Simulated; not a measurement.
# Tl2Cl2CsMn2P2, revPBE: a self-consistent calculation at fixed positions

Program: an electronic-structure code (development build), plane waves with its own PAW datasets. The cell is a stack of two films. It was generated, and needn't be a real material.

## Input

Lengths are in Å, energies in eV and positions fractional. Keys for the starting density, mixing and convergence are left out.

```yaml
crystal:
  lattice:
    - [3.974301, 0.013812, 0.04733]
    - [-0.013812, -3.824266, -0.098899]
    - [0.18311, 0.382615, 15.660338]
  atoms:
    - { symbol: Tl, position: [0.008588, 0.956665, 0.171574] }
    - { symbol: Tl, position: [0.020826, 0.934692, 0.409782] }
    - { symbol: Cl, position: [0.524604, 0.45528, 0.055556] }
    - { symbol: Cl, position: [0.472943, 0.445943, 0.29511] }
    - { symbol: Cs, position: [0.080046, 0.65483, 0.897067] }
    - { symbol: Mn, position: [0.061225, 0.140567, 0.653545] }
    - { symbol: Mn, position: [0.576673, 0.63086, 0.646506] }
    - { symbol: P, position: [0.056947, 0.659352, 0.56038] }
    - { symbol: P, position: [0.575311, 0.151745, 0.734095] }
kpoints:
  mp_grid: { grid: [5, 5, 2], shift: [0.5, 0.5, 0.5] }
magnetization:
  spin_polarized: false
scf:
  occupations: { method: fermi_dirac }
  lower_state_search: "off"
hamiltonian:
  pseudopotentials: { kind: paw }
  xc: revpbe
basis:
  ecutwfc: 420
```

## Result

- Free energy: -40076.9090 eV per cell, -4452.9899 eV per atom (its zero depends on the PAW datasets)
- Energy extrapolated to zero smearing: -40076.7575 eV per cell
- Valence electrons: 89
- k-points at the start of the run: 25
- Spin: not polarised

Electrons near each atom are the smooth valence density's integral over a sphere (radii in Å: Tl 1.40, Cl 1.28, Cs 1.40, Mn 1.40, P 1.39). The spheres may overlap, only waves up to 11 Å⁻¹ are summed, and the values aren't ionic charges.

| Atom | Electrons |
|---|---|
| Tl 1 | 11.12 |
| Tl 2 | 11.20 |
| Cl 3 | 6.21 |
| Cl 4 | 6.18 |
| Cs 5 | 6.71 |
| Mn 6 | 14.68 |
| Mn 7 | 14.66 |
| P 8 | 4.68 |
| P 9 | 4.72 |

Long-wave Fourier components of the smooth valence density, as its integral over the cell times exp(-iG·r), in electrons:

| h k l | d, Å | Re | Im |
|---|---|---|---|
| 0 0 1 | 15.642 | -15.7 | 8.81 |
| 0 0 2 | 7.821 | -9.83 | -23.4 |
| 0 0 3 | 5.214 | 20.6 | 2.99 |
| 1 0 0 | 3.973 | 12.6 | -2.52 |
| 0 0 4 | 3.910 | -26.3 | 20.1 |
| 1 0 1 | 3.873 | -7.06 | -4.69 |
| 1 0 -1 | 3.830 | -3.34 | 4.40 |
| 0 1 0 | 3.821 | 4.22 | 6.06 |
| 0 1 -1 | 3.755 | -7.52 | 4.81 |
| 0 1 1 | 3.669 | -4.11 | -7.77 |
| 1 0 2 | 3.576 | 7.02 | 1.90 |
| 1 0 -2 | 3.510 | -1.09 | -4.22 |
| 0 1 -2 | 3.503 | -0.93 | 5.66 |
| 0 1 2 | 3.367 | -7.30 | 5.14 |

This state isn't known to be the ground state.
